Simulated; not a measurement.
# Au2EuSi2, a composed functional: a self-consistent calculation at fixed positions

Program: an electronic-structure code (development build), plane waves with its own PAW datasets. The cell is disordered. It was generated, and needn't be a real material.

## Input

Lengths are in Å, energies in eV and positions fractional. Keys for the starting density, mixing and convergence are left out.

```yaml
crystal:
  lattice:
    - [5.089944, -0.237388, 0.899635]
    - [-0.477856, 4.649937, -0.828285]
    - [0.388961, -0.598551, 4.331258]
  atoms:
    - { symbol: Au, position: [0.316282, 0.47972, 0.210628] }
    - { symbol: Au, position: [0.27256, 0.056738, 0.501177] }
    - { symbol: Eu, position: [0.86477, 0.893497, 0.07325] }
    - { symbol: Si, position: [0.683458, 0.287184, 0.720526] }
    - { symbol: Si, position: [0.411442, 0.732313, 0.767491] }
kpoints:
  mp_grid: { grid: [4, 4, 5], shift: [0.0, 0.0, 0.0] }
magnetization:
  spin_polarized: false
scf:
  occupations: { method: cold, width: 0.2122 }
  lower_state_search: "off"
hamiltonian:
  pseudopotentials: { kind: paw }
  xc:
    exchange: { pbe: { weight: 1.0, kappa: 0.638, mu: 0.2445 } }
    correlation: { pbe: { weight: 1.0, beta: 0.0864 } }
basis:
  ecutwfc: 420
```

## Result

- Free energy: -36383.3730 eV per cell, -7276.6746 eV per atom (its zero depends on the PAW datasets)
- Energy extrapolated to zero smearing: -36383.3020 eV per cell
- Valence electrons: 63
- k-points at the start of the run: 42
- Spin: not polarised

Electrons near each atom are the smooth valence density's integral over a sphere (radii in Å: Au 1.40, Eu 1.40, Si 1.40). The spheres may overlap, only waves up to 11 Å⁻¹ are summed, and the values aren't ionic charges.

| Atom | Electrons |
|---|---|
| Au 1 | 18.06 |
| Au 2 | 18.07 |
| Eu 3 | 14.85 |
| Si 4 | 3.35 |
| Si 5 | 3.51 |

Long-wave Fourier components of the smooth valence density, as its integral over the cell times exp(-iG·r), in electrons:

| h k l | d, Å | Re | Im |
|---|---|---|---|
| 1 0 0 | 4.965 | -2.91 | -18.9 |
| 0 1 0 | 4.484 | 8.38 | 0.74 |
| 0 0 1 | 4.060 | -0.25 | -15.2 |
| 1 0 1 | 3.559 | -1.65 | 17.3 |
| 0 1 -1 | 3.550 | -9.25 | 2.32 |
| 1 -1 0 | 3.505 | 18.4 | 0.79 |
| 1 -1 1 | 3.358 | 19.5 | 4.47 |
| 1 1 0 | 3.174 | 0.14 | 10.3 |
| 1 0 -1 | 2.845 | 12.9 | 13.8 |
| 0 1 1 | 2.659 | -5.27 | 15.2 |
| 1 1 -1 | 2.572 | -7.59 | 20.5 |
| 2 0 0 | 2.482 | -16.8 | 17.6 |
| 1 1 1 | 2.435 | 17.9 | 15.0 |
| 2 0 1 | 2.368 | 16.1 | 11.9 |

This state isn't known to be the ground state.
